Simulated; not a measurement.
# S2MnCo2, PBE: a self-consistent calculation at fixed positions

Program: an electronic-structure code (development build), plane waves with its own PAW datasets. The cell is a known structure type with other elements put in, at an estimated volume. It was generated, and needn't be a real material.

## Input

Lengths are in Å, energies in eV and positions fractional. Keys for the starting density, mixing and convergence are left out.

```yaml
crystal:
  lattice:
    - [0.0, 3.56019, 0.0]
    - [3.56019, 0.0, 0.0]
    - [1.780095, 1.780095, -6.164906]
  atoms:
    - { symbol: S, position: [0.3474, 0.3474, 0.3052] }
    - { symbol: S, position: [0.6526, 0.6526, 0.6948] }
    - { symbol: Mn, position: [0.0, 0.0, 0.0] }
    - { symbol: Co, position: [0.75, 0.25, 0.5] }
    - { symbol: Co, position: [0.25, 0.75, 0.5] }
kpoints:
  mp_grid: { grid: [5, 5, 3], shift: [0.5, 0.5, 0.0] }
magnetization:
  spin_polarized: false
scf:
  occupations: { method: fermi_dirac, width: 0.0173 }
  lower_state_search: "off"
hamiltonian:
  pseudopotentials: { kind: paw }
  xc: pbe
basis:
  ecutwfc: 420
```

## Result

- Free energy: -15952.0955 eV per cell, -3190.4191 eV per atom (its zero depends on the PAW datasets)
- Energy extrapolated to zero smearing: -15952.0872 eV per cell
- Valence electrons: 61
- k-points at the start of the run: 24
- Spin: not polarised

Electrons near each atom are the smooth valence density's integral over a sphere (radii in Å: S 1.32, Mn 1.40, Co 1.39). The spheres may overlap, only waves up to 11 Å⁻¹ are summed, and the values aren't ionic charges.

| Atom | Electrons |
|---|---|
| S 1 | 5.77 |
| S 2 | 5.77 |
| Mn 3 | 13.74 |
| Co 4 | 17.62 |
| Co 5 | 17.62 |

Long-wave Fourier components of the smooth valence density, as its integral over the cell times exp(-iG·r), in electrons:

| h k l | d, Å | Re | Im |
|---|---|---|---|
| 0 0 1 | 6.165 | -21.1 | 0.00 |
| 0 1 0 | 3.421 | 7.49 | 0.00 |
| 0 1 1 | 3.421 | 7.50 | 0.00 |
| 1 0 0 | 3.421 | 7.49 | 0.00 |
| 1 0 1 | 3.421 | 7.50 | 0.00 |
| 0 0 2 | 3.083 | 32.0 | 0.00 |
| 0 1 2 | 2.691 | 13.7 | 0.00 |
| 0 1 -1 | 2.691 | 13.7 | 0.00 |
| 1 0 2 | 2.691 | 13.7 | 0.00 |
| 1 0 -1 | 2.691 | 13.7 | 0.00 |
| 1 1 1 | 2.517 | -10.0 | 0.00 |
| 1 -1 0 | 2.517 | -10.0 | 0.00 |
| 1 1 0 | 2.331 | 29.4 | 0.00 |
| 1 1 2 | 2.331 | 29.4 | 0.00 |

This state isn't known to be the ground state.
